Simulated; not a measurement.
# Ag2O2Ni, r2SCAN: a self-consistent calculation at fixed positions

Program: an electronic-structure code (development build), plane waves with its own PAW datasets. The cell matches entry 1528977 of the Crystallography Open Database, at 1.020 times its volume per atom.

## Input

Lengths are in Å, energies in eV and positions fractional. Keys for the starting density, mixing and convergence are left out.

```yaml
crystal:
  lattice:
    - [1.46717417, 0.84707426, 8.08425099]
    - [-1.46717417, 0.84707426, 8.08425099]
    - [0.0, -1.69414852, 8.08425099]
  atoms:
    - { symbol: Ag, position: [0.2137, 0.2137, 0.2137] }
    - { symbol: Ag, position: [0.7863, 0.7863, 0.7863] }
    - { symbol: O, position: [0.3762, 0.3762, 0.3762] }
    - { symbol: O, position: [0.6238, 0.6238, 0.6238] }
    - { symbol: Ni, position: [0.0, 0.0, 0.0] }
kpoints:
  mp_grid: { grid: [7, 7, 7], shift: [0.5, 0.5, 0.5] }
magnetization:
  spin_polarized: false
scf:
  occupations: { method: fermi_dirac }
  lower_state_search: "off"
hamiltonian:
  pseudopotentials: { kind: paw }
  xc: r2scan
basis:
  ecutwfc: 500
```

## Result

- Free energy: -22187.8727 eV per cell, -4437.5745 eV per atom (its zero depends on the PAW datasets)
- Energy extrapolated to zero smearing: -22187.8200 eV per cell
- Valence electrons: 68
- k-points at the start of the run: 44
- Spin: not polarised

Electrons near each atom are the smooth valence density's integral over a sphere (radii in Å: Ag 1.40, O 0.95, Ni 1.38). The spheres may overlap, only waves up to 11 Å⁻¹ are summed, and the values aren't ionic charges.

| Atom | Electrons |
|---|---|
| Ag 1 | 18.03 |
| Ag 2 | 18.03 |
| O 3 | 5.62 |
| O 4 | 5.62 |
| Ni 5 | 18.17 |

Long-wave Fourier components of the smooth valence density, as its integral over the cell times exp(-iG·r), in electrons:

| h k l | d, Å | Re | Im |
|---|---|---|---|
| 1 1 1 | 8.084 | 2.56 | 0.00 |
| 2 2 2 | 4.042 | 8.73 | 0.00 |
| 3 3 3 | 2.695 | 27.1 | 0.00 |
| 0 0 1 | 2.527 | 11.7 | 0.00 |
| 1 0 0 | 2.527 | 11.7 | 0.00 |
| 0 1 0 | 2.527 | 11.7 | 0.00 |
| 1 1 0 | 2.487 | -7.08 | 0.00 |
| 1 0 1 | 2.487 | -7.08 | 0.00 |
| 0 1 1 | 2.487 | -7.08 | 0.00 |
| 1 1 2 | 2.344 | 16.9 | 0.00 |
| 2 1 1 | 2.344 | 16.9 | 0.00 |
| 1 2 1 | 2.344 | 16.9 | 0.00 |
| 2 2 1 | 2.251 | 34.3 | 0.00 |
| 2 1 2 | 2.251 | 34.3 | 0.00 |

This state isn't known to be the ground state.
